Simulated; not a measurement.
# Te2Sn2Hf2, r2SCAN: a self-consistent calculation at fixed positions

Program: an electronic-structure code (development build), plane waves with its own PAW datasets. The cell is a known structure type with other elements put in, then strained and with its atoms displaced. It was generated, and needn't be a real material.

## Input

Lengths are in Å, energies in eV and positions fractional. Keys for the starting density, mixing and convergence are left out.

```yaml
crystal:
  lattice:
    - [4.149757, -0.047991, 0.032382]
    - [-0.047991, 3.932104, 0.050668]
    - [0.07196, 0.112596, 9.349652]
  atoms:
    - { symbol: Te, position: [0.981913, 0.469205, 0.614044] }
    - { symbol: Te, position: [0.496775, 0.059192, 0.391142] }
    - { symbol: Sn, position: [0.991913, 0.01422, 0.008671] }
    - { symbol: Sn, position: [0.472586, 0.487952, 0.011666] }
    - { symbol: Hf, position: [0.018301, 0.51965, 0.270746] }
    - { symbol: Hf, position: [0.515144, 0.979252, 0.718429] }
kpoints:
  mp_grid: { grid: [4, 5, 2], shift: [0.5, 0.5, 0.0] }
magnetization:
  spin_polarized: false
scf:
  occupations: { method: fermi_dirac }
  lower_state_search: "off"
hamiltonian:
  pseudopotentials: { kind: paw }
  xc: r2scan
basis:
  ecutwfc: 500
```

## Result

- Free energy: -57535.4939 eV per cell, -9589.2490 eV per atom (its zero depends on the PAW datasets)
- Energy extrapolated to zero smearing: -57535.4595 eV per cell
- Valence electrons: 112
- k-points at the start of the run: 20
- Spin: not polarised

Electrons near each atom are the smooth valence density's integral over a sphere (radii in Å: Te 1.40, Sn 1.40, Hf 1.40). The spheres may overlap, only waves up to 11 Å⁻¹ are summed, and the values aren't ionic charges.

| Atom | Electrons |
|---|---|
| Te 1 | 14.24 |
| Te 2 | 14.23 |
| Sn 3 | 12.40 |
| Sn 4 | 12.39 |
| Hf 5 | 23.76 |
| Hf 6 | 23.73 |

Long-wave Fourier components of the smooth valence density, as its integral over the cell times exp(-iG·r), in electrons:

| h k l | d, Å | Re | Im |
|---|---|---|---|
| 0 0 1 | 9.347 | -4.85 | -1.58 |
| 0 0 2 | 4.673 | -14.7 | -5.67 |
| 1 0 0 | 4.149 | 0.04 | -0.54 |
| 0 1 0 | 3.930 | -0.62 | -2.92 |
| 1 0 1 | 3.814 | -3.45 | -26.2 |
| 1 0 -1 | 3.769 | 6.96 | 22.0 |
| 0 1 1 | 3.656 | -2.45 | 26.9 |
| 0 1 -1 | 3.591 | 0.24 | -22.1 |
| 1 0 2 | 3.127 | 1.08 | -7.98 |
| 0 0 3 | 3.115 | 42.8 | -1.95 |
| 1 0 -2 | 3.078 | -3.52 | 6.87 |
| 0 1 2 | 3.046 | 3.08 | 0.65 |
| 0 1 -2 | 2.971 | -0.41 | -13.2 |
| 1 -1 0 | 2.888 | -35.1 | 2.81 |

This state isn't known to be the ground state.
